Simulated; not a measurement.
# Ni2Si2Yb, PBE: a self-consistent calculation at fixed positions

Program: an electronic-structure code (development build), plane waves with its own PAW datasets. The cell is strained, with displaced atoms. It was generated, and needn't be a real material.

## Input

Lengths are in Å, energies in eV and positions fractional. Keys for the starting density, mixing and convergence are left out.

```yaml
crystal:
  lattice:
    - [0.065857, 4.022287, 0.087697]
    - [3.944699, 0.065857, 0.003722]
    - [2.000739, 1.937115, -4.793351]
  atoms:
    - { symbol: Ni, position: [0.731243, 0.253278, 0.499762] }
    - { symbol: Ni, position: [0.241494, 0.752166, 0.499348] }
    - { symbol: Si, position: [0.365877, 0.385005, 0.255071] }
    - { symbol: Si, position: [0.638863, 0.637623, 0.731228] }
    - { symbol: Yb, position: [0.995396, 0.004291, 0.998343] }
kpoints:
  mp_grid: { grid: [5, 5, 4], shift: [0.0, 0.0, 0.5] }
magnetization:
  spin_polarized: false
scf:
  occupations: { method: fermi_dirac }
  lower_state_search: "off"
hamiltonian:
  pseudopotentials: { kind: paw }
  xc: pbe
basis:
  ecutwfc: 420
```

## Result

- Free energy: -26749.7255 eV per cell, -5349.9451 eV per atom (its zero depends on the PAW datasets)
- Energy extrapolated to zero smearing: -26749.6305 eV per cell
- Valence electrons: 68
- k-points at the start of the run: 50
- Spin: not polarised

Electrons near each atom are the smooth valence density's integral over a sphere (radii in Å: Ni 1.38, Si 1.40, Yb 1.40). The spheres may overlap, only waves up to 11 Å⁻¹ are summed, and the values aren't ionic charges.

| Atom | Electrons |
|---|---|
| Ni 1 | 17.99 |
| Ni 2 | 17.98 |
| Si 3 | 3.68 |
| Si 4 | 3.73 |
| Yb 5 | 22.07 |

Long-wave Fourier components of the smooth valence density, as its integral over the cell times exp(-iG·r), in electrons:

| h k l | d, Å | Re | Im |
|---|---|---|---|
| 0 0 1 | 4.836 | -12.2 | 0.11 |
| 1 0 0 | 3.769 | 15.1 | 0.49 |
| 1 0 1 | 3.654 | 16.7 | 0.73 |
| 0 1 0 | 3.652 | 15.7 | -0.32 |
| 0 1 1 | 3.650 | 16.1 | -0.24 |
| 1 1 1 | 2.862 | -8.76 | -1.81 |
| 1 -1 0 | 2.769 | -8.82 | -1.73 |
| 1 0 -1 | 2.570 | 16.7 | 0.28 |
| 1 1 0 | 2.498 | 38.9 | 1.74 |
| 0 1 -1 | 2.497 | 15.3 | -0.64 |
| 0 1 2 | 2.495 | 15.2 | -0.08 |
| 1 0 2 | 2.462 | 14.3 | 0.69 |
| 1 -1 -1 | 2.434 | 38.1 | 3.06 |
| 1 1 2 | 2.429 | 38.2 | 2.13 |

This state isn't known to be the ground state.
